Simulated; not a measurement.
# TaB2, a composed functional: a self-consistent calculation at fixed positions

Program: an electronic-structure code (development build), plane waves with its own PAW datasets. The cell is a slab in vacuum. It was generated, and needn't be a real material.

## Input

Lengths are in Å, energies in eV and positions fractional. Keys for the starting density, mixing and convergence are left out.

```yaml
crystal:
  lattice:
    - [3.086061, 0.0, 0.0]
    - [-0.026962, 3.244191, 0.0]
    - [0.0, 0.0, 11.645139]
  atoms:
    - { symbol: Ta, position: [0.920951, 0.980069, 0.036372] }
    - { symbol: B, position: [0.435628, 0.490015, 0.11829] }
    - { symbol: B, position: [0.910333, 0.498513, 0.195697] }
kpoints:
  mp_grid: { grid: [6, 6, 1], shift: [0.0, 0.0, 0.0] }
magnetization:
  spin_polarized: false
scf:
  occupations: { method: gaussian, width: 0.016 }
  lower_state_search: "off"
hamiltonian:
  pseudopotentials: { kind: paw }
  xc: { exchange: { pbe: 0.18, rpbe: 0.82 }, correlation: pbesol }
basis:
  ecutwfc: 420
```

## Result

- Free energy: -10268.5683 eV per cell, -3422.8561 eV per atom (its zero depends on the PAW datasets)
- Energy extrapolated to zero smearing: -10268.5681 eV per cell
- Valence electrons: 19
- k-points at the start of the run: 20
- Spin: not polarised

Electrons near each atom are the smooth valence density's integral over a sphere (radii in Å: Ta 1.40, B 1.15). The spheres may overlap, only waves up to 11 Å⁻¹ are summed, and the values aren't ionic charges.

| Atom | Electrons |
|---|---|
| Ta 1 | 11.09 |
| B 2 | 3.07 |
| B 3 | 2.68 |

Long-wave Fourier components of the smooth valence density, as the integral over the cell of the density times exp(-iG·r), in electrons:

| h k l | d, Å | Re | Im |
|---|---|---|---|
| 0 0 1 | 11.645 | 15.0 | -7.43 |
| 0 0 2 | 5.823 | 7.76 | -8.74 |
| 0 0 3 | 3.882 | 3.63 | -6.08 |
| 0 1 0 | 3.244 | 3.95 | 0.78 |
| 0 1 1 | 3.125 | 5.05 | 1.39 |
| 0 1 -1 | 3.125 | 4.77 | 0.13 |
| 1 0 0 | 3.086 | 5.51 | 3.28 |
| 1 0 1 | 2.983 | 5.82 | 1.38 |
| 1 0 -1 | 2.983 | 3.88 | 4.22 |
| 0 0 4 | 2.911 | 2.66 | -4.13 |
| 0 1 2 | 2.834 | 6.36 | -0.07 |
| 0 1 -2 | 2.834 | 5.80 | 1.43 |
| 1 0 2 | 2.727 | 4.93 | 0.14 |
| 1 0 -2 | 2.727 | 2.53 | 3.81 |

This state isn't known to be the ground state.
